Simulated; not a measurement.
# FeKS2O8, PBE +U: a self-consistent calculation at fixed positions

Program: an electronic-structure code (development build), plane waves with its own PAW datasets. The cell matches entry 9000254 of the Crystallography Open Database, at 0.978 times its volume per atom.

## Input

Lengths are in Å, energies in eV and positions fractional. Keys for the starting density, mixing and convergence are left out.

```yaml
crystal:
  lattice:
    - [4.04570043, 2.55734719, 0.0]
    - [4.04570043, -2.55734719, 0.0]
    - [0.66782842, 0.0, -7.78986913]
  atoms:
    - { symbol: Fe, position: [0.0, 0.0, 0.0] }
    - { symbol: K, position: [0.0, 0.0, 0.5] }
    - { symbol: S, position: [0.3701, 0.3701, 0.798] }
    - { symbol: S, position: [0.6299, 0.6299, 0.202] }
    - { symbol: O, position: [0.2371, 0.2371, 0.9374] }
    - { symbol: O, position: [0.7629, 0.7629, 0.0626] }
    - { symbol: O, position: [0.3128, 0.3128, 0.6298] }
    - { symbol: O, position: [0.6872, 0.6872, 0.3702] }
    - { symbol: O, position: [0.7066, 0.2416, 0.8193] }
    - { symbol: O, position: [0.7584, 0.2934, 0.1807] }
    - { symbol: O, position: [0.2934, 0.7584, 0.1807] }
    - { symbol: O, position: [0.2416, 0.7066, 0.8193] }
kpoints:
  mp_grid: { grid: [4, 4, 3], shift: [0.5, 0.5, 0.0] }
magnetization:
  spin_polarized: true
scf:
  occupations: { method: fermi_dirac }
hamiltonian:
  pseudopotentials: { kind: paw }
  xc: pbe
  hubbard:
    projectors: all-electron-ortho-atomic
    sites: [{ species: Fe, l: d, u_eff: 5.76 }]
basis:
  ecutwfc: 420
```

## Result

- Free energy: -12357.4668 eV per cell, -1029.7889 eV per atom (its zero depends on the PAW datasets)
- Energy extrapolated to zero smearing: -12357.4668 eV per cell
- Valence electrons: 85
- k-points at the start of the run: 16
- Spin: collinear
- Total spin moment of the cell: about 5.0 μB

Electrons near each atom are the smooth valence density's integral over a sphere (radii in Å: Fe 1.40, K 1.40, S 1.32, O 0.95). The spheres may overlap, only waves up to 11 Å⁻¹ are summed, and the values aren't ionic charges. The spin moments are the program's own, from other spheres that don't overlap.

| Atom | Electrons | Spin moment, μB |
|---|---|---|
| Fe 1 | 15.83 | 3.99 |
| K 2 | 7.82 | 0.00 |
| S 3 | 10.53 | 0.01 |
| S 4 | 10.53 | 0.01 |
| O 5 | 6.03 | 0.06 |
| O 6 | 6.03 | 0.06 |
| O 7 | 5.98 | 0.02 |
| O 8 | 5.98 | 0.02 |
| O 9 | 6.01 | 0.07 |
| O 10 | 6.01 | 0.07 |
| O 11 | 6.01 | 0.07 |
| O 12 | 6.01 | 0.07 |

Eigenvalues of the Hubbard occupation matrices (spin up; spin down):

- Fe 1 3d: 0.99 0.99 1.00 1.00 1.00; 0.06 0.09 0.09 0.23 0.23

Long-wave Fourier components of the smooth valence density, as its integral over the cell times exp(-iG·r), in electrons:

| h k l | d, Å | Re | Im |
|---|---|---|---|
| 0 0 1 | 7.790 | 22.3 | 0.00 |
| 0 1 0 | 4.319 | 9.03 | 0.00 |
| 1 0 0 | 4.319 | 9.03 | 0.00 |
| 1 1 0 | 4.031 | 20.5 | 0.00 |
| 0 0 2 | 3.895 | 6.74 | 0.00 |
| 0 1 1 | 3.853 | 23.0 | 0.00 |
| 1 0 1 | 3.853 | 23.0 | 0.00 |
| 1 1 1 | 3.712 | -6.29 | 0.00 |
| 0 1 -1 | 3.706 | -7.61 | 0.00 |
| 1 0 -1 | 3.706 | -7.61 | 0.00 |
| 1 1 -1 | 3.461 | 24.9 | 0.00 |
| 0 1 2 | 2.961 | 20.4 | 0.00 |
| 1 0 2 | 2.961 | 20.4 | 0.00 |
| 1 1 2 | 2.929 | 0.05 | 0.00 |

This state isn't known to be the ground state.
